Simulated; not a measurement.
# La2Mg3Zn, PBE: a self-consistent calculation at fixed positions

Program: an electronic-structure code (development build), plane waves with its own PAW datasets. The cell is a crystal's, with a point defect. It was generated, and needn't be a real material.

## Input

Lengths are in Å, energies in eV and positions fractional. Keys for the starting density, mixing and convergence are left out.

```yaml
crystal:
  lattice:
    - [-0.01042, 4.29291, 4.265893]
    - [4.254511, 0.010216, 4.245258]
    - [4.263909, 4.281672, 0.000818]
  atoms:
    - { symbol: La, position: [0.094116, 0.130558, 0.121287] }
    - { symbol: La, position: [0.857502, 0.883784, 0.885328] }
    - { symbol: Mg, position: [0.471413, 0.535315, 0.466751] }
    - { symbol: Zn, position: [0.039546, 0.45125, 0.526464] }
    - { symbol: Mg, position: [0.486415, 0.479159, 0.030732] }
    - { symbol: Mg, position: [0.511522, 0.9739, 0.44453] }
kpoints:
  mp_grid: { grid: [4, 4, 4], shift: [0.0, 0.0, 0.5] }
magnetization:
  spin_polarized: false
scf:
  occupations: { method: fermi_dirac }
  lower_state_search: "off"
hamiltonian:
  pseudopotentials: { kind: paw }
  xc: pbe
basis:
  ecutwfc: 420
```

## Result

- Free energy: -21591.0467 eV per cell, -3598.5078 eV per atom (its zero depends on the PAW datasets)
- Energy extrapolated to zero smearing: -21590.9572 eV per cell
- Valence electrons: 64
- k-points at the start of the run: 32
- Spin: not polarised

Electrons near each atom are the smooth valence density's integral over a sphere (radii in Å: La 1.40, Mg 1.40, Zn 1.40). The spheres may overlap, only waves up to 11 Å⁻¹ are summed, and the values aren't ionic charges.

| Atom | Electrons |
|---|---|
| La 1 | 8.23 |
| La 2 | 8.23 |
| Mg 3 | 9.02 |
| Zn 4 | 11.14 |
| Mg 5 | 9.00 |
| Mg 6 | 9.03 |

Long-wave Fourier components of the smooth valence density, as its integral over the cell times exp(-iG·r), in electrons:

| h k l | d, Å | Re | Im |
|---|---|---|---|
| 1 0 0 | 4.944 | -4.87 | -2.58 |
| 1 1 1 | 4.928 | 9.03 | 0.51 |
| 0 0 1 | 4.926 | -7.56 | -4.89 |
| 0 1 0 | 4.912 | -7.96 | -1.44 |
| 1 0 1 | 4.282 | -0.68 | 10.5 |
| 0 1 1 | 4.264 | 3.43 | -2.33 |
| 1 1 0 | 4.255 | -1.22 | 0.13 |
| 2 1 1 | 3.026 | -6.71 | -5.72 |
| 1 -1 0 | 3.022 | 7.28 | 10.2 |
| 1 1 2 | 3.021 | -7.38 | -1.85 |
| 1 0 -1 | 3.019 | 6.08 | -3.04 |
| 0 1 -1 | 3.011 | 8.16 | -0.26 |
| 1 2 1 | 3.005 | -10.2 | 0.55 |
| 2 0 1 | 2.585 | -15.0 | -1.30 |

This state isn't known to be the ground state.
